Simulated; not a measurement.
# Cr8Se8, LDA: a self-consistent calculation at fixed positions

Program: an electronic-structure code (development build), plane waves with its own PAW datasets. The cell is a known structure type with other elements put in, at an estimated volume. It was generated, and needn't be a real material.

## Input

Lengths are in Å, energies in eV and positions fractional. Keys for the starting density, mixing and convergence are left out.

```yaml
crystal:
  lattice:
    - [6.40663189, 0.0, 0.0]
    - [0.0, 3.46406201, 0.0]
    - [0.0, 0.0, 12.33737572]
  atoms:
    - { symbol: Cr, position: [0.01, 0.25, 0.405] }
    - { symbol: Cr, position: [0.01, 0.25, 0.905] }
    - { symbol: Cr, position: [0.49, 0.75, 0.155] }
    - { symbol: Cr, position: [0.49, 0.75, 0.655] }
    - { symbol: Cr, position: [0.51, 0.25, 0.345] }
    - { symbol: Cr, position: [0.51, 0.25, 0.845] }
    - { symbol: Cr, position: [0.99, 0.75, 0.095] }
    - { symbol: Cr, position: [0.99, 0.75, 0.595] }
    - { symbol: Se, position: [0.22, 0.25, 0.21] }
    - { symbol: Se, position: [0.22, 0.25, 0.71] }
    - { symbol: Se, position: [0.28, 0.75, 0.46] }
    - { symbol: Se, position: [0.28, 0.75, 0.96] }
    - { symbol: Se, position: [0.72, 0.25, 0.04] }
    - { symbol: Se, position: [0.72, 0.25, 0.54] }
    - { symbol: Se, position: [0.78, 0.75, 0.29] }
    - { symbol: Se, position: [0.78, 0.75, 0.79] }
kpoints:
  mp_grid: { grid: [3, 5, 2], shift: [0.5, 0.5, 0.5] }
magnetization:
  spin_polarized: false
scf:
  occupations: { method: fermi_dirac }
hamiltonian:
  pseudopotentials: { kind: paw }
  xc: lda
basis:
  ecutwfc: 420
```

## Result

- Free energy: -69649.3495 eV per cell, -4353.0843 eV per atom (its zero depends on the PAW datasets)
- Energy extrapolated to zero smearing: -69648.8619 eV per cell
- Valence electrons: 240
- k-points at the start of the run: 6
- Spin: not polarised

Electrons near each atom are the smooth valence density's integral over a sphere (radii in Å: Cr 1.40, Se 1.40). The spheres may overlap, only waves up to 11 Å⁻¹ are summed, and the values aren't ionic charges.

| Atom | Electrons |
|---|---|
| Cr 1 | 13.33 |
| Cr 2 | 13.33 |
| Cr 3 | 13.33 |
| Cr 4 | 13.33 |
| Cr 5 | 13.33 |
| Cr 6 | 13.33 |
| Cr 7 | 13.33 |
| Cr 8 | 13.33 |
| Se 9 | 15.14 |
| Se 10 | 15.14 |
| Se 11 | 15.14 |
| Se 12 | 15.14 |
| Se 13 | 15.14 |
| Se 14 | 15.14 |
| Se 15 | 15.14 |
| Se 16 | 15.14 |

Long-wave Fourier components of the smooth valence density, as the integral over the cell of the density times exp(-iG·r), in electrons:

| h k l | d, Å | Re | Im |
|---|---|---|---|
| 1 0 2 | 4.444 | 16.5 | 0.00 |
| 1 0 -2 | 4.444 | 16.5 | 0.00 |
| 2 0 0 | 3.203 | -6.52 | 0.00 |
| 0 0 4 | 3.084 | -7.85 | 0.00 |
| 0 1 2 | 3.020 | 27.9 | 0.00 |
| 0 1 -2 | 3.020 | -27.9 | 0.00 |
| 2 0 2 | 2.843 | -6.30 | 0.00 |
| 2 0 -2 | 2.843 | 6.30 | 0.00 |
| 1 0 4 | 2.779 | 71.4 | 0.00 |
| 1 0 -4 | 2.779 | -71.4 | 0.00 |
| 1 1 2 | 2.732 | 68.5 | 0.00 |
| 1 1 -2 | 2.732 | 68.5 | 0.00 |
| 1 -1 2 | 2.732 | -68.5 | 0.00 |
| 1 -1 -2 | 2.732 | -68.5 | 0.00 |

This state isn't known to be the ground state. Spin polarisation was switched off, and a magnetic state may lie much lower.
